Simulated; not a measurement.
# Bi4Fe4O12, LDA: a self-consistent calculation at fixed positions

Program: an electronic-structure code (development build), plane waves with its own PAW datasets. The cell is a slab in vacuum. It was generated, and needn't be a real material.

## Input

Lengths are in Å, energies in eV and positions fractional. Keys for the starting density, mixing and convergence are left out.

```yaml
crystal:
  lattice:
    - [5.585605, 0.0, 0.0]
    - [2.648793, 9.341594, 0.0]
    - [0.0, 0.0, 15.660975]
  atoms:
    - { symbol: Bi, position: [0.829992, 0.750705, 0.101624] }
    - { symbol: Bi, position: [0.523282, 0.266872, 0.238201] }
    - { symbol: Bi, position: [0.441494, 0.465183, 0.016671] }
    - { symbol: Bi, position: [0.237596, 0.978016, 0.156179] }
    - { symbol: Fe, position: [0.595713, 0.11425, 0.044299] }
    - { symbol: Fe, position: [0.283966, 0.673154, 0.192436] }
    - { symbol: Fe, position: [0.983204, 0.379937, 0.123183] }
    - { symbol: Fe, position: [0.662578, 0.89589, 0.261162] }
    - { symbol: O, position: [0.602049, 0.954693, 0.138084] }
    - { symbol: O, position: [0.323907, 0.509127, 0.288431] }
    - { symbol: O, position: [0.601379, 0.537678, 0.126323] }
    - { symbol: O, position: [0.345263, 0.087895, 0.277415] }
    - { symbol: O, position: [0.747241, 0.24818, 0.088667] }
    - { symbol: O, position: [0.421434, 0.778079, 0.252893] }
    - { symbol: O, position: [0.252318, 0.200218, 0.080632] }
    - { symbol: O, position: [0.9092, 0.763766, 0.232409] }
    - { symbol: O, position: [0.167541, 0.782833, 0.079942] }
    - { symbol: O, position: [0.930207, 0.31145, 0.242921] }
    - { symbol: O, position: [0.12787, 0.520244, 0.114069] }
    - { symbol: O, position: [0.814684, 0.081215, 0.265644] }
kpoints:
  mp_grid: { grid: [4, 2, 1], shift: [0.5, 0.5, 0.0] }
magnetization:
  spin_polarized: false
scf:
  occupations: { method: fermi_dirac, width: 0.018 }
  lower_state_search: "off"
hamiltonian:
  pseudopotentials: { kind: paw }
  xc: lda
basis:
  ecutwfc: 420
```

## Result

- Free energy: -72659.5639 eV per cell, -3632.9782 eV per atom (its zero depends on the PAW datasets)
- Energy extrapolated to zero smearing: -72659.5473 eV per cell
- Valence electrons: 196
- k-points at the start of the run: 4
- Spin: not polarised

Electrons near each atom are the smooth valence density's integral over a sphere (radii in Å: Bi 1.40, Fe 1.40, O 0.95). The spheres may overlap, only waves up to 11 Å⁻¹ are summed, and the values aren't ionic charges.

| Atom | Electrons |
|---|---|
| Bi 1 | 13.06 |
| Bi 2 | 12.63 |
| Bi 3 | 12.69 |
| Bi 4 | 12.83 |
| Fe 5 | 15.71 |
| Fe 6 | 16.24 |
| Fe 7 | 15.97 |
| Fe 8 | 16.47 |
| O 9 | 5.75 |
| O 10 | 5.31 |
| O 11 | 5.51 |
| O 12 | 5.45 |
| O 13 | 5.50 |
| O 14 | 5.59 |
| O 15 | 5.48 |
| O 16 | 5.72 |
| O 17 | 5.64 |
| O 18 | 5.34 |
| O 19 | 5.64 |
| O 20 | 5.45 |

Long-wave Fourier components of the smooth valence density, as its integral over the cell times exp(-iG·r), in electrons:

| h k l | d, Å | Re | Im |
|---|---|---|---|
| 0 0 1 | 15.661 | 91.5 | -140 |
| 0 1 0 | 9.342 | 4.95 | -0.20 |
| 0 1 1 | 8.023 | -0.10 | -16.7 |
| 0 1 -1 | 8.023 | -15.7 | 4.29 |
| 0 0 2 | 7.830 | -39.4 | -88.4 |
| 0 1 2 | 6.001 | -12.1 | -11.8 |
| 0 1 -2 | 6.001 | -19.9 | -22.7 |
| 1 0 0 | 5.374 | -24.8 | -0.32 |
| 1 1 0 | 5.329 | -5.01 | 25.9 |
| 0 0 3 | 5.220 | -22.1 | -3.43 |
| 1 0 1 | 5.083 | -8.83 | 12.8 |
| 1 0 -1 | 5.083 | -6.05 | -13.2 |
| 1 1 1 | 5.045 | 11.4 | 19.7 |
| 1 1 -1 | 5.045 | -11.9 | 6.00 |

This state isn't known to be the ground state.
